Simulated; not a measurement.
# BF3, r2SCAN: a self-consistent calculation at fixed positions

Program: an electronic-structure code (development build), plane waves with its own PAW datasets. The system is an isolated atom, molecule or cluster in a periodic box.

## Input

Lengths are in Å, energies in eV and positions fractional. Keys for the starting density, mixing and convergence are left out.

```yaml
crystal:
  lattice:
    - [9.824047, 0.0, 0.0]
    - [0.0, 9.824047, 0.0]
    - [0.0, 0.0, 9.824047]
  atoms:
    - { symbol: B, position: [0.5, 0.5, 0.5], spin: 2.0 }
    - { symbol: F, position: [0.63236588, 0.5, 0.5] }
    - { symbol: F, position: [0.43381706, 0.614632215, 0.5] }
    - { symbol: F, position: [0.43381706, 0.385367785, 0.5] }
kpoints:
  mp_grid: { grid: [1, 1, 1], shift: [0.0, 0.0, 0.0] }
magnetization:
  spin_polarized: true
scf:
  occupations: { method: fermi_dirac, width: 0.0614 }
hamiltonian:
  pseudopotentials: { kind: paw }
  xc: r2scan
basis:
  ecutwfc: 500
```

## Result

- Free energy: -2588.8657 eV per cell, -647.2164 eV per atom (its zero depends on the PAW datasets)
- Energy extrapolated to zero smearing: -2588.8657 eV per cell
- Valence electrons: 24
- k-points at the start of the run: 1
- Spin: collinear, with every site's spin moment under 0.01 μB

Electrons near each atom are the smooth valence density's integral over a sphere (radii in Å: B 1.15, F 0.96). The spheres may overlap, only waves up to 11 Å⁻¹ are summed, and the values aren't ionic charges.

| Atom | Electrons |
|---|---|
| B 1 | 6.64 |
| F 2 | 6.89 |
| F 3 | 6.89 |
| F 4 | 6.89 |

Long-wave Fourier components of the smooth valence density, as its integral over the cell times exp(-iG·r), in electrons:

| h k l | d, Å | Re | Im |
|---|---|---|---|
| 0 0 1 | 9.824 | -23.3 | 0.00 |
| 0 1 0 | 9.824 | -19.7 | 0.00 |
| 1 0 0 | 9.824 | -19.7 | -0.48 |
| 0 1 1 | 6.947 | 19.1 | 0.00 |
| 0 1 -1 | 6.947 | 19.1 | 0.00 |
| 1 0 1 | 6.947 | 19.1 | 0.47 |
| 1 0 -1 | 6.947 | 19.1 | 0.47 |
| 1 1 0 | 6.947 | 16.0 | -0.90 |
| 1 -1 0 | 6.947 | 16.0 | -0.90 |
| 1 1 1 | 5.672 | -15.5 | 0.87 |
| 1 1 -1 | 5.672 | -15.5 | 0.87 |
| 1 -1 1 | 5.672 | -15.5 | 0.87 |
| 1 -1 -1 | 5.672 | -15.5 | 0.87 |
| 0 0 2 | 4.912 | 21.3 | 0.00 |

This state isn't known to be the ground state.
